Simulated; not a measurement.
# Sc6Os2C8, PBE: a self-consistent calculation at fixed positions

Program: an electronic-structure code (development build), plane waves with its own PAW datasets. The cell is strained, with displaced atoms. It was generated, and needn't be a real material.

## Input

Lengths are in Å, energies in eV and positions fractional. Keys for the starting density, mixing and convergence are left out.

```yaml
crystal:
  lattice:
    - [0.029713, 4.432344, 0.046684]
    - [6.290107, -2.173794, -0.025704]
    - [1.706815, -0.055402, -6.258979]
  atoms:
    - { symbol: Sc, position: [0.501728, 0.002865, 0.999059] }
    - { symbol: Sc, position: [0.49868, 0.002944, 0.493742] }
    - { symbol: Sc, position: [0.194693, 0.383894, 0.90499] }
    - { symbol: Sc, position: [0.805495, 0.614375, 0.10178] }
    - { symbol: Sc, position: [0.202079, 0.388066, 0.39931] }
    - { symbol: Sc, position: [0.799994, 0.610487, 0.596673] }
    - { symbol: Os, position: [0.999677, 0.998056, 0.743843] }
    - { symbol: Os, position: [0.997903, 0.003229, 0.260733] }
    - { symbol: C, position: [0.793702, 0.262931, 0.677325] }
    - { symbol: C, position: [0.53468, 0.744394, 0.315149] }
    - { symbol: C, position: [0.206737, 0.739218, 0.315888] }
    - { symbol: C, position: [0.456616, 0.249819, 0.688722] }
    - { symbol: C, position: [0.537374, 0.742304, 0.814657] }
    - { symbol: C, position: [0.792586, 0.261783, 0.183608] }
    - { symbol: C, position: [0.458588, 0.254417, 0.188727] }
    - { symbol: C, position: [0.204298, 0.742112, 0.819097] }
kpoints:
  mp_grid: { grid: [4, 3, 3], shift: [0.5, 0.5, 0.0] }
magnetization:
  spin_polarized: false
scf:
  occupations: { method: fermi_dirac }
  lower_state_search: "off"
hamiltonian:
  pseudopotentials: { kind: paw }
  xc: pbe
basis:
  ecutwfc: 420
```

## Result

- Free energy: -37597.9665 eV per cell, -2349.8729 eV per atom (its zero depends on the PAW datasets)
- Energy extrapolated to zero smearing: -37597.8899 eV per cell
- Valence electrons: 130
- k-points at the start of the run: 18
- Spin: not polarised

Electrons near each atom are the smooth valence density's integral over a sphere (radii in Å: Sc 1.40, Os 1.40, C 1.06). The spheres may overlap, only waves up to 11 Å⁻¹ are summed, and the values aren't ionic charges.

| Atom | Electrons |
|---|---|
| Sc 1 | 10.16 |
| Sc 2 | 10.25 |
| Sc 3 | 10.03 |
| Sc 4 | 10.05 |
| Sc 5 | 10.09 |
| Sc 6 | 10.05 |
| Os 7 | 15.27 |
| Os 8 | 15.27 |
| C 9 | 4.15 |
| C 10 | 4.22 |
| C 11 | 4.19 |
| C 12 | 4.19 |
| C 13 | 4.14 |
| C 14 | 4.18 |
| C 15 | 4.21 |
| C 16 | 4.15 |

Long-wave Fourier components of the smooth valence density, as its integral over the cell times exp(-iG·r), in electrons:

| h k l | d, Å | Re | Im |
|---|---|---|---|
| 0 0 1 | 6.257 | -1.53 | -0.90 |
| 0 1 0 | 6.081 | 16.6 | -0.60 |
| 0 1 1 | 5.082 | -1.45 | 0.15 |
| 1 0 0 | 4.189 | 9.49 | -0.06 |
| 1 -1 0 | 4.139 | 11.0 | -0.24 |
| 0 1 -1 | 3.880 | -0.77 | -0.19 |
| 1 -1 -1 | 3.640 | -1.76 | 0.13 |
| 1 0 1 | 3.600 | -0.69 | -0.01 |
| 1 0 -1 | 3.372 | -0.61 | -0.43 |
| 1 -1 1 | 3.290 | -0.59 | 0.50 |
| 0 1 2 | 3.139 | -9.67 | 0.98 |
| 0 0 2 | 3.129 | -10.3 | 1.16 |
| 0 2 1 | 3.072 | -2.04 | 0.10 |
| 0 2 0 | 3.041 | 16.2 | -0.68 |

This state isn't known to be the ground state.
